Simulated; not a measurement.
# LuRb, r2SCAN: a self-consistent calculation at fixed positions

Program: an electronic-structure code (development build), plane waves with its own PAW datasets. The cell is a known structure type with other elements put in, then strained and with its atoms displaced. It was generated, and needn't be a real material.

## Input

Lengths are in Å, energies in eV and positions fractional. Keys for the starting density, mixing and convergence are left out.

```yaml
crystal:
  lattice:
    - [4.312389, -0.027039, 0.005558]
    - [-0.027039, 4.337467, 0.016588]
    - [0.005558, 0.016588, 4.299524]
  atoms:
    - { symbol: Lu, position: [0.985698, 0.974935, 0.039748] }
    - { symbol: Rb, position: [0.453878, 0.484314, 0.542438] }
kpoints:
  mp_grid: { grid: [4, 4, 4], shift: [0.0, 0.5, 0.0] }
magnetization:
  spin_polarized: false
scf:
  occupations: { method: fermi_dirac }
  lower_state_search: "off"
hamiltonian:
  pseudopotentials: { kind: paw }
  xc: r2scan
basis:
  ecutwfc: 500
```

## Result

- Free energy: -18019.4385 eV per cell, -9009.7192 eV per atom (its zero depends on the PAW datasets)
- Energy extrapolated to zero smearing: -18019.3873 eV per cell
- Valence electrons: 34
- k-points at the start of the run: 32
- Spin: not polarised

Electrons near each atom are the smooth valence density's integral over a sphere (radii in Å: Lu 1.40, Rb 1.40). The spheres may overlap, only waves up to 11 Å⁻¹ are summed, and the values aren't ionic charges.

| Atom | Electrons |
|---|---|
| Lu 1 | 22.67 |
| Rb 2 | 7.53 |

Long-wave Fourier components of the smooth valence density, as its integral over the cell times exp(-iG·r), in electrons:

| h k l | d, Å | Re | Im |
|---|---|---|---|
| 0 1 0 | 4.337 | 14.1 | 2.58 |
| 1 0 0 | 4.312 | 14.5 | 0.15 |
| 0 0 1 | 4.299 | 13.9 | -3.44 |
| 1 -1 0 | 3.077 | 21.4 | -0.37 |
| 0 1 1 | 3.065 | 21.3 | -2.30 |
| 1 0 1 | 3.049 | 21.2 | -2.65 |
| 0 1 -1 | 3.042 | 19.7 | 8.31 |
| 1 0 -1 | 3.041 | 19.8 | 7.97 |
| 1 1 0 | 3.039 | 20.5 | 5.79 |
| 1 -1 -1 | 2.507 | 12.1 | 1.35 |
| 1 -1 1 | 2.498 | 11.3 | -4.50 |
| 1 1 1 | 2.490 | 12.0 | -0.42 |
| 1 1 -1 | 2.473 | 10.8 | 5.30 |
| 0 2 0 | 2.169 | 15.4 | 4.73 |

This state isn't known to be the ground state.
